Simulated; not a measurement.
# W2Se4, r2SCAN: a self-consistent calculation at fixed positions

Program: an electronic-structure code (development build), plane waves with its own PAW datasets. The cell is strained, with displaced atoms. It was generated, and needn't be a real material.

## Input

Lengths are in Å, energies in eV and positions fractional. Keys for the starting density, mixing and convergence are left out.

```yaml
crystal:
  lattice:
    - [3.32768, -0.094881, -0.031858]
    - [-1.746009, 3.012709, 0.063596]
    - [-0.125799, 0.217346, 12.556738]
  atoms:
    - { symbol: W, position: [0.309636, 0.666228, 0.260956] }
    - { symbol: W, position: [0.633591, 0.334422, 0.758082] }
    - { symbol: Se, position: [0.320162, 0.627148, 0.606591] }
    - { symbol: Se, position: [0.658625, 0.315077, 0.134085] }
    - { symbol: Se, position: [0.330726, 0.723158, 0.882254] }
    - { symbol: Se, position: [0.599008, 0.324987, 0.377478] }
kpoints:
  mp_grid: { grid: [6, 6, 2], shift: [0.5, 0.5, 0.0] }
magnetization:
  spin_polarized: false
scf:
  occupations: { method: gaussian, width: 0.0121 }
  lower_state_search: "off"
hamiltonian:
  pseudopotentials: { kind: paw }
  xc: r2scan
basis:
  ecutwfc: 500
```

## Result

- Free energy: -42709.1280 eV per cell, -7118.1880 eV per atom (its zero depends on the PAW datasets)
- Energy extrapolated to zero smearing: -42709.1280 eV per cell
- Valence electrons: 92
- k-points at the start of the run: 36
- Spin: not polarised

Electrons near each atom are the smooth valence density's integral over a sphere (radii in Å: W 1.40, Se 1.40). The spheres may overlap, only waves up to 11 Å⁻¹ are summed, and the values aren't ionic charges.

| Atom | Electrons |
|---|---|
| W 1 | 12.74 |
| W 2 | 12.40 |
| Se 3 | 14.99 |
| Se 4 | 15.30 |
| Se 5 | 15.34 |
| Se 6 | 15.45 |

Long-wave Fourier components of the smooth valence density, as its integral over the cell times exp(-iG·r), in electrons:

| h k l | d, Å | Re | Im |
|---|---|---|---|
| 0 0 1 | 12.550 | -1.77 | -2.27 |
| 0 0 2 | 6.275 | -20.0 | 3.21 |
| 0 0 3 | 4.183 | -3.63 | 4.93 |
| 0 0 4 | 3.138 | -28.2 | -3.38 |
| 1 -1 0 | 2.970 | -26.6 | -4.02 |
| 0 1 0 | 2.961 | -25.9 | -1.13 |
| 1 -1 -1 | 2.911 | 6.62 | -1.83 |
| 0 1 1 | 2.903 | -8.39 | 2.12 |
| 1 -1 1 | 2.869 | -18.2 | -2.05 |
| 0 1 -1 | 2.861 | 18.7 | 0.63 |
| 1 0 0 | 2.832 | -30.9 | -5.03 |
| 1 0 1 | 2.762 | 13.4 | 4.72 |
| 1 0 -1 | 2.762 | -9.43 | 0.80 |
| 1 -1 -2 | 2.719 | 0.46 | 5.62 |

This state isn't known to be the ground state.
